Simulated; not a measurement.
# AuOEu3, PBE +U: a self-consistent calculation at fixed positions

Program: an electronic-structure code (development build), plane waves with its own PAW datasets. The cell is a known structure type with other elements put in, at an estimated volume. It was generated, and needn't be a real material.

## Input

Lengths are in Å, energies in eV and positions fractional. Keys for the starting density, mixing and convergence are left out.

```yaml
crystal:
  lattice:
    - [5.16515784, 0.0, 0.0]
    - [0.0, 5.16515784, 0.0]
    - [0.0, 0.0, 5.16515784]
  atoms:
    - { symbol: Au, position: [0.0, 0.0, 0.0], spin: 0.0 }
    - { symbol: O, position: [0.5, 0.5, 0.5], spin: 0.0 }
    - { symbol: Eu, position: [0.5, 0.5, 0.0], spin: 7.0 }
    - { symbol: Eu, position: [0.0, 0.5, 0.5], spin: 7.0 }
    - { symbol: Eu, position: [0.5, 0.0, 0.5], spin: 7.0 }
kpoints:
  mp_grid: { grid: [4, 4, 4], shift: [0.0, 0.0, 0.0] }
magnetization:
  spin_polarized: true
scf:
  occupations: { method: fermi_dirac }
hamiltonian:
  pseudopotentials: { kind: paw }
  xc: pbe
  hubbard:
    projectors: all-electron-ortho-atomic
    sites:
      - { species: Eu, l: f, u_eff: 7.62 }
      - { species: O, l: p, u_eff: 0.0 }
    v: [{ species: [Eu, O], l: [f, p], v: 0.95, r_cut: 3.099 }]
basis:
  ecutwfc: 420
```

## Result

- Free energy: -40019.4998 eV per cell, -8003.9000 eV per atom (its zero depends on the PAW datasets)
- Energy extrapolated to zero smearing: -40019.4485 eV per cell
- Valence electrons: 76
- k-points at the start of the run: 10
- Spin: collinear
- Total spin moment of the cell: about 22.1 μB

Electrons near each atom are the smooth valence density's integral over a sphere (radii in Å: Au 1.40, O 0.95, Eu 1.40). The spheres may overlap, only waves up to 11 Å⁻¹ are summed, and the values aren't ionic charges. The spin moments are the program's own, from other spheres that don't overlap.

| Atom | Electrons | Spin moment, μB |
|---|---|---|
| Au 1 | 17.69 | 0.09 |
| O 2 | 5.61 | -0.06 |
| Eu 3 | 14.86 | 6.84 |
| Eu 4 | 14.86 | 6.84 |
| Eu 5 | 14.86 | 6.84 |

Long-wave Fourier components of the smooth valence density, as its integral over the cell times exp(-iG·r), in electrons:

| h k l | d, Å | Re | Im |
|---|---|---|---|
| 0 0 1 | 5.165 | -2.98 | 0.00 |
| 0 1 0 | 5.165 | -2.98 | 0.00 |
| 1 0 0 | 5.165 | -2.98 | 0.00 |
| 0 1 1 | 3.652 | 7.32 | 0.00 |
| 0 1 -1 | 3.652 | 7.32 | 0.00 |
| 1 0 1 | 3.652 | 7.32 | 0.00 |
| 1 0 -1 | 3.652 | 7.32 | 0.00 |
| 1 1 0 | 3.652 | 7.32 | 0.00 |
| 1 -1 0 | 3.652 | 7.32 | 0.00 |
| 1 1 1 | 2.982 | 36.3 | 0.00 |
| 1 1 -1 | 2.982 | 36.3 | 0.00 |
| 1 -1 1 | 2.982 | 36.3 | 0.00 |
| 1 -1 -1 | 2.982 | 36.3 | 0.00 |
| 0 0 2 | 2.583 | 39.8 | 0.00 |

This state isn't known to be the ground state.
